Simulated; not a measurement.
# Ba3Zn4O9, r2SCAN: a self-consistent calculation at fixed positions

Program: an electronic-structure code (development build), plane waves with its own PAW datasets. The cell is a known structure type with other elements put in, at an estimated volume. It was generated, and needn't be a real material.

## Input

Lengths are in Å, energies in eV and positions fractional. Keys for the starting density, mixing and convergence are left out.

```yaml
crystal:
  lattice:
    - [2.919314, 5.0564, 0.0]
    - [-2.919314, 5.0564, 0.0]
    - [0.0, -3.37093, 8.019239]
  atoms:
    - { symbol: Ba, position: [0.0, 0.0, 0.0] }
    - { symbol: Ba, position: [0.1633, 0.1633, 0.4899] }
    - { symbol: Ba, position: [0.5767, 0.5767, 0.7301] }
    - { symbol: Zn, position: [0.429, 0.429, 0.287] }
    - { symbol: Zn, position: [0.8615, 0.8615, 0.5845] }
    - { symbol: Zn, position: [0.7425, 0.7425, 0.2275] }
    - { symbol: Zn, position: [0.2992, 0.2992, 0.8976] }
    - { symbol: O, position: [0.146, 0.015, 0.747] }
    - { symbol: O, position: [0.586, 0.146, 0.747] }
    - { symbol: O, position: [0.015, 0.586, 0.747] }
    - { symbol: O, position: [0.131, 0.564, 0.417] }
    - { symbol: O, position: [0.722, 0.131, 0.417] }
    - { symbol: O, position: [0.564, 0.722, 0.417] }
    - { symbol: O, position: [0.039, 0.44, 0.09] }
    - { symbol: O, position: [0.611, 0.039, 0.09] }
    - { symbol: O, position: [0.44, 0.611, 0.09] }
kpoints:
  mp_grid: { grid: [4, 4, 3], shift: [0.5, 0.5, 0.0] }
magnetization:
  spin_polarized: false
scf:
  occupations: { method: fermi_dirac }
  lower_state_search: "off"
hamiltonian:
  pseudopotentials: { kind: paw }
  xc: r2scan
basis:
  ecutwfc: 500
```

## Result

- Free energy: -36314.9872 eV per cell, -2269.6867 eV per atom (its zero depends on the PAW datasets)
- Energy extrapolated to zero smearing: -36314.7061 eV per cell
- Valence electrons: 132
- k-points at the start of the run: 24
- Spin: not polarised

Electrons near each atom are the smooth valence density's integral over a sphere (radii in Å: Ba 1.40, Zn 1.40, O 0.95). The spheres may overlap, only waves up to 11 Å⁻¹ are summed, and the values aren't ionic charges.

| Atom | Electrons |
|---|---|
| Ba 1 | 7.45 |
| Ba 2 | 7.45 |
| Ba 3 | 7.42 |
| Zn 4 | 11.25 |
| Zn 5 | 11.31 |
| Zn 6 | 11.19 |
| Zn 7 | 11.20 |
| O 8 | 5.61 |
| O 9 | 5.61 |
| O 10 | 5.61 |
| O 11 | 5.57 |
| O 12 | 5.57 |
| O 13 | 5.57 |
| O 14 | 5.51 |
| O 15 | 5.51 |
| O 16 | 5.51 |

Long-wave Fourier components of the smooth valence density, as its integral over the cell times exp(-iG·r), in electrons:

| h k l | d, Å | Re | Im |
|---|---|---|---|
| 0 0 1 | 8.019 | -3.45 | -2.37 |
| 1 0 0 | 4.948 | -4.26 | 2.98 |
| 1 1 -1 | 4.948 | -4.26 | -2.98 |
| 0 1 0 | 4.948 | -4.26 | 2.98 |
| 1 0 -1 | 4.661 | -12.1 | -22.2 |
| 1 1 0 | 4.661 | -12.1 | 22.2 |
| 0 1 -1 | 4.661 | -12.1 | -22.2 |
| 0 0 2 | 4.010 | -5.97 | 0.58 |
| 0 1 1 | 3.870 | 4.23 | 2.67 |
| 1 0 1 | 3.870 | 4.23 | 2.67 |
| 1 1 -2 | 3.870 | 4.23 | -2.67 |
| 1 0 -2 | 3.486 | -2.74 | 2.14 |
| 1 1 1 | 3.486 | -2.74 | -2.14 |
| 0 1 -2 | 3.486 | -2.74 | 2.14 |

This state isn't known to be the ground state.
